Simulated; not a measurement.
# Al2LuSi2, r2SCAN +U: a self-consistent calculation at fixed positions

Program: an electronic-structure code (development build), plane waves with its own PAW datasets. The cell is a known structure type with other elements put in, at an estimated volume. It was generated, and needn't be a real material.

## Input

Lengths are in Å, energies in eV and positions fractional. Keys for the starting density, mixing and convergence are left out.

```yaml
crystal:
  lattice:
    - [4.139909, 0.0, 0.0]
    - [-2.069955, 3.585271, 0.0]
    - [0.0, 0.0, 6.583053]
  atoms:
    - { symbol: Al, position: [0.3333, 0.6667, 0.6415] }
    - { symbol: Al, position: [0.6667, 0.3333, 0.3585] }
    - { symbol: Lu, position: [0.0, 0.0, 0.0] }
    - { symbol: Si, position: [0.3333, 0.6667, 0.25137] }
    - { symbol: Si, position: [0.6667, 0.3333, 0.74863] }
kpoints:
  mp_grid: { grid: [5, 5, 3], shift: [0.0, 0.0, 0.0] }
magnetization:
  spin_polarized: false
scf:
  occupations: { method: fermi_dirac }
  lower_state_search: "off"
hamiltonian:
  pseudopotentials: { kind: paw }
  xc: r2scan
  hubbard:
    projectors: all-electron-ortho-atomic
    sites: [{ species: Lu, l: f, u_eff: 7.24 }]
basis:
  ecutwfc: 500
```

## Result

- Free energy: -17104.4406 eV per cell, -3420.8881 eV per atom (its zero depends on the PAW datasets)
- Energy extrapolated to zero smearing: -17104.4144 eV per cell
- Valence electrons: 39
- k-points at the start of the run: 24
- Spin: not polarised

Electrons near each atom are the smooth valence density's integral over a sphere (radii in Å: Al 1.40, Lu 1.40, Si 1.40). The spheres may overlap, only waves up to 11 Å⁻¹ are summed, and the values aren't ionic charges.

| Atom | Electrons |
|---|---|
| Al 1 | 2.18 |
| Al 2 | 2.18 |
| Lu 3 | 22.87 |
| Si 4 | 3.57 |
| Si 5 | 3.57 |

Eigenvalues of the Hubbard occupation matrices (for one spin):

- Lu 3 4f: 1.00 1.00 1.00 1.00 1.00 1.00 1.00

Long-wave Fourier components of the smooth valence density, as its integral over the cell times exp(-iG·r), in electrons:

| h k l | d, Å | Re | Im |
|---|---|---|---|
| 0 0 1 | 6.583 | 19.9 | 0.00 |
| 1 0 0 | 3.585 | 16.2 | 0.00 |
| 0 1 0 | 3.585 | 16.2 | 0.00 |
| 1 -1 0 | 3.585 | 16.2 | 0.00 |
| 0 0 2 | 3.292 | 14.8 | 0.00 |
| 1 0 1 | 3.149 | 16.6 | 0.00 |
| 1 0 -1 | 3.149 | 19.4 | 0.00 |
| 0 1 1 | 3.149 | 19.4 | 0.00 |
| 0 1 -1 | 3.149 | 16.6 | 0.00 |
| 1 -1 1 | 3.149 | 19.4 | 0.00 |
| 1 -1 -1 | 3.149 | 16.6 | 0.00 |
| 0 1 2 | 2.425 | 15.4 | 0.00 |
| 0 1 -2 | 2.425 | 15.3 | 0.00 |
| 1 0 2 | 2.425 | 15.3 | 0.00 |

This state isn't known to be the ground state.
